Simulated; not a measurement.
# Er3Ge2NiAl3, r2SCAN: a self-consistent calculation at fixed positions

Program: an electronic-structure code (development build), plane waves with its own PAW datasets. The cell is disordered. It was generated, and needn't be a real material.

## Input

Lengths are in Å, energies in eV and positions fractional. Keys for the starting density, mixing and convergence are left out.

```yaml
crystal:
  lattice:
    - [5.70839, 1.063872, -0.634769]
    - [0.396336, 5.309522, -0.556203]
    - [0.596017, 0.058542, 5.966949]
  atoms:
    - { symbol: Er, position: [0.288219, 0.086293, 0.682413] }
    - { symbol: Er, position: [0.343959, 0.539929, 0.379314] }
    - { symbol: Er, position: [0.798308, 0.047887, 0.462203] }
    - { symbol: Ge, position: [0.162521, 0.754904, 0.978565] }
    - { symbol: Ge, position: [0.525537, 0.40958, 0.935948] }
    - { symbol: Ni, position: [0.09438, 0.200051, 0.14551] }
    - { symbol: Al, position: [0.90317, 0.537635, 0.671668] }
    - { symbol: Al, position: [0.770927, 0.594058, 0.193582] }
    - { symbol: Al, position: [0.517402, 0.999791, 0.089782] }
kpoints:
  mp_grid: { grid: [3, 4, 3], shift: [0.0, 0.5, 0.5] }
magnetization:
  spin_polarized: false
scf:
  occupations: { method: gaussian, width: 0.0106 }
  lower_state_search: standard
hamiltonian:
  pseudopotentials: { kind: paw }
  xc: r2scan
basis:
  ecutwfc: 500
```

## Result

- Free energy: -52361.1238 eV per cell, -5817.9026 eV per atom (its zero depends on the PAW datasets)
- Energy extrapolated to zero smearing: -52361.1218 eV per cell
- Valence electrons: 121
- k-points at the start of the run: 18
- Spin: not polarised

Electrons near each atom are the smooth valence density's integral over a sphere (radii in Å: Er 1.40, Ge 1.40, Ni 1.38, Al 1.40). The spheres may overlap, only waves up to 11 Å⁻¹ are summed, and the values aren't ionic charges.

| Atom | Electrons |
|---|---|
| Er 1 | 20.17 |
| Er 2 | 20.14 |
| Er 3 | 20.14 |
| Ge 4 | 13.11 |
| Ge 5 | 13.21 |
| Ni 6 | 17.63 |
| Al 7 | 1.98 |
| Al 8 | 2.35 |
| Al 9 | 2.36 |

Long-wave Fourier components of the smooth valence density, as its integral over the cell times exp(-iG·r), in electrons:

| h k l | d, Å | Re | Im |
|---|---|---|---|
| 0 0 1 | 5.974 | -5.25 | -8.14 |
| 1 0 0 | 5.633 | -1.59 | -30.8 |
| 0 1 0 | 5.143 | 9.48 | -19.1 |
| 1 1 0 | 4.426 | 23.3 | 7.57 |
| 1 0 1 | 4.128 | 9.11 | -22.3 |
| 0 1 -1 | 4.077 | -13.5 | -10.5 |
| 1 0 -1 | 4.070 | 1.86 | -1.06 |
| 0 1 1 | 3.740 | -14.3 | 14.4 |
| 1 1 -1 | 3.670 | -4.96 | -3.40 |
| 1 1 1 | 3.452 | 9.14 | -27.1 |
| 1 -1 0 | 3.379 | 19.4 | 10.6 |
| 1 -1 1 | 3.028 | 35.2 | -31.1 |
| 0 0 2 | 2.987 | 16.0 | 5.50 |
| 1 -1 -1 | 2.862 | -34.6 | -17.4 |

This state isn't known to be the ground state.
